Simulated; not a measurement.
# Bi4S4Cl4, a composed functional: a self-consistent calculation at fixed positions

Program: an electronic-structure code (development build), plane waves with its own PAW datasets. The cell is a known structure type with other elements put in, at an estimated volume, with no exact symmetry. It was generated, and needn't be a real material.

## Input

Lengths are in Å, energies in eV and positions fractional. Keys for the starting density, mixing and convergence are left out.

```yaml
crystal:
  lattice:
    - [8.047142, 0.00210803, -0.06422126]
    - [0.00254953, 9.698096, -0.05058962]
    - [-0.03211063, -0.02091383, 3.97054959]
  atoms:
    - { symbol: Bi, position: [0.18087, 0.128271, 0.255377] }
    - { symbol: Bi, position: [0.869738, 0.83518, 0.847339] }
    - { symbol: Bi, position: [0.656531, 0.372461, 0.261393] }
    - { symbol: Bi, position: [0.342013, 0.643131, 0.847039] }
    - { symbol: S, position: [0.817632, 0.015403, 0.328137] }
    - { symbol: S, position: [0.206727, 0.962388, 0.710062] }
    - { symbol: S, position: [0.338138, 0.480538, 0.251224] }
    - { symbol: S, position: [0.76013, 0.521804, 0.728407] }
    - { symbol: Cl, position: [0.462814, 0.803445, 0.30279] }
    - { symbol: Cl, position: [0.53524, 0.157608, 0.675115] }
    - { symbol: Cl, position: [0.992453, 0.684178, 0.275394] }
    - { symbol: Cl, position: [0.01681, 0.338716, 0.769805] }
kpoints:
  mp_grid: { grid: [3, 2, 5], shift: [0.0, 0.5, 0.0] }
magnetization:
  spin_polarized: false
scf:
  occupations: { method: fermi_dirac, width: 0.0234 }
  lower_state_search: "off"
hamiltonian:
  pseudopotentials: { kind: paw }
  xc:
    exchange: { pbe: { weight: 1.0, kappa: 0.569, mu: 0.245 } }
    correlation: pbesol
basis:
  ecutwfc: 420
```

## Result

- Free energy: -57736.5500 eV per cell, -4811.3792 eV per atom (its zero depends on the PAW datasets)
- Energy extrapolated to zero smearing: -57736.5500 eV per cell
- Valence electrons: 112
- k-points at the start of the run: 15
- Spin: not polarised

Electrons near each atom are the smooth valence density's integral over a sphere (radii in Å: Bi 1.40, S 1.32, Cl 1.28). The spheres may overlap, only waves up to 11 Å⁻¹ are summed, and the values aren't ionic charges.

| Atom | Electrons |
|---|---|
| Bi 1 | 12.63 |
| Bi 2 | 12.70 |
| Bi 3 | 12.66 |
| Bi 4 | 12.83 |
| S 5 | 5.21 |
| S 6 | 5.33 |
| S 7 | 5.47 |
| S 8 | 5.29 |
| Cl 9 | 6.22 |
| Cl 10 | 6.14 |
| Cl 11 | 6.27 |
| Cl 12 | 6.14 |

Long-wave Fourier components of the smooth valence density, as its integral over the cell times exp(-iG·r), in electrons:

| h k l | d, Å | Re | Im |
|---|---|---|---|
| 0 1 0 | 9.698 | -1.98 | 4.72 |
| 1 0 0 | 8.046 | 1.53 | -2.30 |
| 1 1 0 | 6.194 | 13.5 | -0.82 |
| 1 -1 0 | 6.191 | 10.3 | -7.61 |
| 0 2 0 | 4.849 | -4.32 | -0.75 |
| 1 2 0 | 4.154 | -27.1 | 3.30 |
| 1 -2 0 | 4.152 | 24.8 | -3.84 |
| 2 0 0 | 4.023 | -8.13 | 6.62 |
| 0 0 1 | 3.970 | 3.21 | -3.41 |
| 2 1 0 | 3.717 | -30.6 | 1.22 |
| 2 -1 0 | 3.716 | 29.8 | -5.60 |
| 0 1 -1 | 3.688 | 9.07 | 8.92 |
| 0 1 1 | 3.661 | -16.8 | 8.14 |
| 1 0 -1 | 3.583 | 4.53 | -6.24 |

This state isn't known to be the ground state.
